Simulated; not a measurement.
# As2CaZn6Hf2, r2SCAN: a self-consistent calculation at fixed positions

Program: an electronic-structure code (development build), plane waves with its own PAW datasets. The cell is a stack of two films. It was generated, and needn't be a real material.

## Input

Lengths are in Å, energies in eV and positions fractional. Keys for the starting density, mixing and convergence are left out.

```yaml
crystal:
  lattice:
    - [4.714678, -0.182212, 0.101531]
    - [2.515138, -4.110786, 0.044019]
    - [0.245664, 0.018848, 11.950879]
  atoms:
    - { symbol: As, position: [0.682338, 0.296338, 0.373266] }
    - { symbol: As, position: [0.317535, 0.981457, 0.116641] }
    - { symbol: Ca, position: [0.875007, 0.749158, 0.248404] }
    - { symbol: Zn, position: [0.624641, 0.353445, 0.057946] }
    - { symbol: Zn, position: [0.319764, 0.011143, 0.440833] }
    - { symbol: Hf, position: [0.037612, 0.791742, 0.583248] }
    - { symbol: Hf, position: [0.324566, 0.119169, 0.711034] }
    - { symbol: Zn, position: [0.81826, 0.571037, 0.872772] }
    - { symbol: Zn, position: [0.601919, 0.474428, 0.647945] }
    - { symbol: Zn, position: [0.290709, 0.668381, 0.889037] }
    - { symbol: Zn, position: [0.746314, 0.165189, 0.863075] }
kpoints:
  mp_grid: { grid: [5, 5, 2], shift: [0.5, 0.0, 0.0] }
magnetization:
  spin_polarized: false
scf:
  occupations: { method: fermi_dirac, width: 0.01 }
  lower_state_search: "off"
hamiltonian:
  pseudopotentials: { kind: paw }
  xc: r2scan
basis:
  ecutwfc: 500
```

## Result

- Free energy: -62969.4684 eV per cell, -5724.4971 eV per atom (its zero depends on the PAW datasets)
- Energy extrapolated to zero smearing: -62969.4667 eV per cell
- Valence electrons: 164
- k-points at the start of the run: 26
- Spin: not polarised

Electrons near each atom are the smooth valence density's integral over a sphere (radii in Å: As 1.40, Ca 1.40, Zn 1.40, Hf 1.40). The spheres may overlap, only waves up to 11 Å⁻¹ are summed, and the values aren't ionic charges.

| Atom | Electrons |
|---|---|
| As 1 | 13.95 |
| As 2 | 13.97 |
| Ca 3 | 8.46 |
| Zn 4 | 11.16 |
| Zn 5 | 11.13 |
| Hf 6 | 23.93 |
| Hf 7 | 23.93 |
| Zn 8 | 11.59 |
| Zn 9 | 11.66 |
| Zn 10 | 11.66 |
| Zn 11 | 11.82 |

Long-wave Fourier components of the smooth valence density, as its integral over the cell times exp(-iG·r), in electrons:

| h k l | d, Å | Re | Im |
|---|---|---|---|
| 0 0 1 | 11.943 | -9.46 | 33.1 |
| 0 0 2 | 5.971 | -3.13 | -9.12 |
| 1 1 0 | 4.201 | 17.8 | -4.49 |
| 0 1 0 | 4.011 | 14.3 | -3.06 |
| 1 1 1 | 4.007 | -2.98 | -13.1 |
| 0 0 3 | 3.981 | 4.33 | 0.85 |
| 1 0 0 | 3.925 | -11.8 | -5.10 |
| 1 1 -1 | 3.920 | 4.43 | -7.73 |
| 0 1 -1 | 3.808 | -11.5 | -3.12 |
| 0 1 1 | 3.795 | -12.6 | -9.17 |
| 1 0 1 | 3.771 | 0.16 | 10.8 |
| 1 0 -1 | 3.687 | -23.4 | 7.33 |
| 1 1 2 | 3.494 | 26.2 | 12.2 |
| 1 1 -2 | 3.381 | 25.0 | -2.75 |

This state isn't known to be the ground state.
